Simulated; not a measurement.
# Ni2Se2Ag, PBE: a self-consistent calculation at fixed positions

Program: an electronic-structure code (development build), plane waves with its own PAW datasets. The cell is a known structure type with other elements put in, then strained and with its atoms displaced. It was generated, and needn't be a real material.

## Input

Lengths are in Å, energies in eV and positions fractional. Keys for the starting density, mixing and convergence are left out.

```yaml
crystal:
  lattice:
    - [0.073995, 3.490231, -0.016406]
    - [3.695897, 0.073995, -0.094866]
    - [2.049477, 1.810566, -6.35325]
  atoms:
    - { symbol: Ni, position: [0.747693, 0.25217, 0.506143] }
    - { symbol: Ni, position: [0.247889, 0.782424, 0.502679] }
    - { symbol: Se, position: [0.385978, 0.363986, 0.281043] }
    - { symbol: Se, position: [0.634176, 0.628312, 0.721285] }
    - { symbol: Ag, position: [0.992729, 0.003239, 0.992302] }
kpoints:
  mp_grid: { grid: [5, 5, 3], shift: [0.5, 0.0, 0.0] }
magnetization:
  spin_polarized: false
scf:
  occupations: { method: fermi_dirac, width: 0.0318 }
  lower_state_search: "off"
hamiltonian:
  pseudopotentials: { kind: paw }
  xc: pbe
basis:
  ecutwfc: 420
```

## Result

- Free energy: -30207.7080 eV per cell, -6041.5416 eV per atom (its zero depends on the PAW datasets)
- Energy extrapolated to zero smearing: -30207.7018 eV per cell
- Valence electrons: 87
- k-points at the start of the run: 38
- Spin: not polarised

Electrons near each atom are the smooth valence density's integral over a sphere (radii in Å: Ni 1.38, Se 1.40, Ag 1.40). The spheres may overlap, only waves up to 11 Å⁻¹ are summed, and the values aren't ionic charges.

| Atom | Electrons |
|---|---|
| Ni 1 | 18.31 |
| Ni 2 | 18.37 |
| Se 3 | 15.41 |
| Se 4 | 15.43 |
| Ag 5 | 17.86 |

Long-wave Fourier components of the smooth valence density, as its integral over the cell times exp(-iG·r), in electrons:

| h k l | d, Å | Re | Im |
|---|---|---|---|
| 0 0 1 | 6.291 | -21.7 | 1.79 |
| 0 1 1 | 3.591 | -2.74 | 0.49 |
| 0 1 0 | 3.493 | 0.69 | -0.97 |
| 1 0 1 | 3.368 | 0.34 | 2.20 |
| 1 0 0 | 3.355 | -2.90 | 1.66 |
| 0 0 2 | 3.146 | 20.0 | 0.02 |
| 0 1 2 | 2.844 | 32.8 | 0.78 |
| 0 1 -1 | 2.702 | 26.0 | -0.04 |
| 1 0 2 | 2.692 | 30.4 | 0.19 |
| 1 0 -1 | 2.672 | 28.2 | -0.94 |
| 1 1 1 | 2.588 | 5.64 | 3.00 |
| 1 -1 0 | 2.485 | 5.38 | -3.94 |
| 1 1 2 | 2.429 | 28.2 | -2.00 |
| 1 1 0 | 2.359 | 33.1 | -1.96 |

This state isn't known to be the ground state.
